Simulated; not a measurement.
# Li6Ge2, PBE: a self-consistent calculation at fixed positions

Program: an electronic-structure code (development build), plane waves with its own PAW datasets. The cell is a known structure type with other elements put in, at an estimated volume. It was generated, and needn't be a real material.

## Input

Lengths are in Å, energies in eV and positions fractional. Keys for the starting density, mixing and convergence are left out.

```yaml
crystal:
  lattice:
    - [4.680795, 0.0, 0.0]
    - [0.0, 4.680795, 0.0]
    - [0.0, 0.0, 4.680795]
  atoms:
    - { symbol: Li, position: [0.25, 0.0, 0.5] }
    - { symbol: Li, position: [0.5, 0.75, 0.0] }
    - { symbol: Li, position: [0.75, 0.0, 0.5] }
    - { symbol: Li, position: [0.5, 0.25, 0.0] }
    - { symbol: Li, position: [0.0, 0.5, 0.75] }
    - { symbol: Li, position: [0.0, 0.5, 0.25] }
    - { symbol: Ge, position: [0.0, 0.0, 0.0] }
    - { symbol: Ge, position: [0.5, 0.5, 0.5] }
kpoints:
  mp_grid: { grid: [4, 4, 4], shift: [0.0, 0.0, 0.0] }
magnetization:
  spin_polarized: false
scf:
  occupations: { method: fermi_dirac }
  lower_state_search: "off"
hamiltonian:
  pseudopotentials: { kind: paw }
  xc: pbe
basis:
  ecutwfc: 420
```

## Result

- Free energy: -9819.8249 eV per cell, -1227.4781 eV per atom (its zero depends on the PAW datasets)
- Energy extrapolated to zero smearing: -9819.7690 eV per cell
- Valence electrons: 46
- k-points at the start of the run: 10
- Spin: not polarised

Electrons near each atom are the smooth valence density's integral over a sphere (radii in Å: Li 1.40, Ge 1.40). The spheres may overlap, only waves up to 11 Å⁻¹ are summed, and the values aren't ionic charges.

| Atom | Electrons |
|---|---|
| Li 1 | 3.01 |
| Li 2 | 3.01 |
| Li 3 | 3.01 |
| Li 4 | 3.01 |
| Li 5 | 3.01 |
| Li 6 | 3.01 |
| Ge 7 | 13.00 |
| Ge 8 | 13.00 |

Long-wave Fourier components of the smooth valence density, as its integral over the cell times exp(-iG·r), in electrons:

| h k l | d, Å | Re | Im |
|---|---|---|---|
| 0 1 1 | 3.310 | 16.6 | 0.00 |
| 0 1 -1 | 3.310 | 16.6 | 0.00 |
| 1 0 1 | 3.310 | 16.6 | 0.00 |
| 1 0 -1 | 3.310 | 16.6 | 0.00 |
| 1 1 0 | 3.310 | 16.6 | 0.00 |
| 1 -1 0 | 3.310 | 16.6 | 0.00 |
| 0 0 2 | 2.340 | 19.5 | 0.00 |
| 0 2 0 | 2.340 | 19.5 | 0.00 |
| 2 0 0 | 2.340 | 19.5 | 0.00 |
| 0 1 2 | 2.093 | 6.13 | 0.00 |
| 0 1 -2 | 2.093 | 6.13 | 0.00 |
| 0 2 1 | 2.093 | -6.13 | 0.00 |
| 0 2 -1 | 2.093 | -6.13 | 0.00 |
| 1 0 2 | 2.093 | -6.13 | 0.00 |

This state isn't known to be the ground state.
